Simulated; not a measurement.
# Er4In2Tl4, PBE: a self-consistent calculation at fixed positions

Program: an electronic-structure code (development build), plane waves with its own PAW datasets. The cell is a known structure type with other elements put in, then strained and with its atoms displaced. It was generated, and needn't be a real material.

## Input

Lengths are in Å, energies in eV and positions fractional. Keys for the starting density, mixing and convergence are left out.

```yaml
crystal:
  lattice:
    - [7.654984, -0.098362, -0.004121]
    - [-0.098362, 7.752255, -0.014511]
    - [-0.002365, -0.008326, 4.439847]
  atoms:
    - { symbol: Er, position: [0.214237, 0.683484, 0.531249] }
    - { symbol: Er, position: [0.296352, 0.178709, 0.548851] }
    - { symbol: Er, position: [0.809802, 0.308697, 0.478128] }
    - { symbol: Er, position: [0.696542, 0.885035, 0.576955] }
    - { symbol: In, position: [0.054347, 0.047824, 0.930286] }
    - { symbol: In, position: [0.570694, 0.477077, 0.999547] }
    - { symbol: Tl, position: [0.381772, 0.916109, 0.038318] }
    - { symbol: Tl, position: [0.120166, 0.411035, 0.940243] }
    - { symbol: Tl, position: [0.641374, 0.149372, 0.978624] }
    - { symbol: Tl, position: [0.883755, 0.671741, 0.087695] }
kpoints:
  mp_grid: { grid: [3, 3, 4], shift: [0.5, 0.0, 0.0] }
magnetization:
  spin_polarized: false
scf:
  occupations: { method: fermi_dirac, width: 0.0144 }
hamiltonian:
  pseudopotentials: { kind: paw }
  xc: pbe
basis:
  ecutwfc: 420
```

## Result

- Free energy: -105314.9268 eV per cell, -10531.4927 eV per atom (its zero depends on the PAW datasets)
- Energy extrapolated to zero smearing: -105314.8651 eV per cell
- Valence electrons: 166
- k-points at the start of the run: 19
- Spin: not polarised

Electrons near each atom are the smooth valence density's integral over a sphere (radii in Å: Er 1.40, In 1.40, Tl 1.40). The spheres may overlap, only waves up to 11 Å⁻¹ are summed, and the values aren't ionic charges.

| Atom | Electrons |
|---|---|
| Er 1 | 19.99 |
| Er 2 | 20.11 |
| Er 3 | 20.10 |
| Er 4 | 20.05 |
| In 5 | 11.61 |
| In 6 | 11.53 |
| Tl 7 | 11.58 |
| Tl 8 | 11.53 |
| Tl 9 | 11.74 |
| Tl 10 | 11.46 |

Long-wave Fourier components of the smooth valence density, as its integral over the cell times exp(-iG·r), in electrons:

| h k l | d, Å | Re | Im |
|---|---|---|---|
| 0 1 0 | 7.750 | 9.68 | -9.93 |
| 1 0 0 | 7.653 | 1.14 | 0.88 |
| 1 -1 0 | 5.516 | -17.7 | -0.72 |
| 1 1 0 | 5.377 | -7.83 | 0.97 |
| 0 0 1 | 4.440 | -13.1 | 16.4 |
| 0 2 0 | 3.875 | -14.9 | -0.37 |
| 0 1 -1 | 3.859 | -7.71 | -8.71 |
| 0 1 1 | 3.846 | -1.32 | 10.5 |
| 1 0 -1 | 3.842 | -8.05 | 4.13 |
| 1 0 1 | 3.838 | 6.05 | 2.62 |
| 2 0 0 | 3.827 | -40.9 | -9.82 |
| 1 -2 0 | 3.493 | 23.4 | 9.16 |
| 2 -1 0 | 3.466 | -11.8 | 0.96 |
| 1 -1 1 | 3.462 | 2.27 | -4.15 |

This state isn't known to be the ground state.
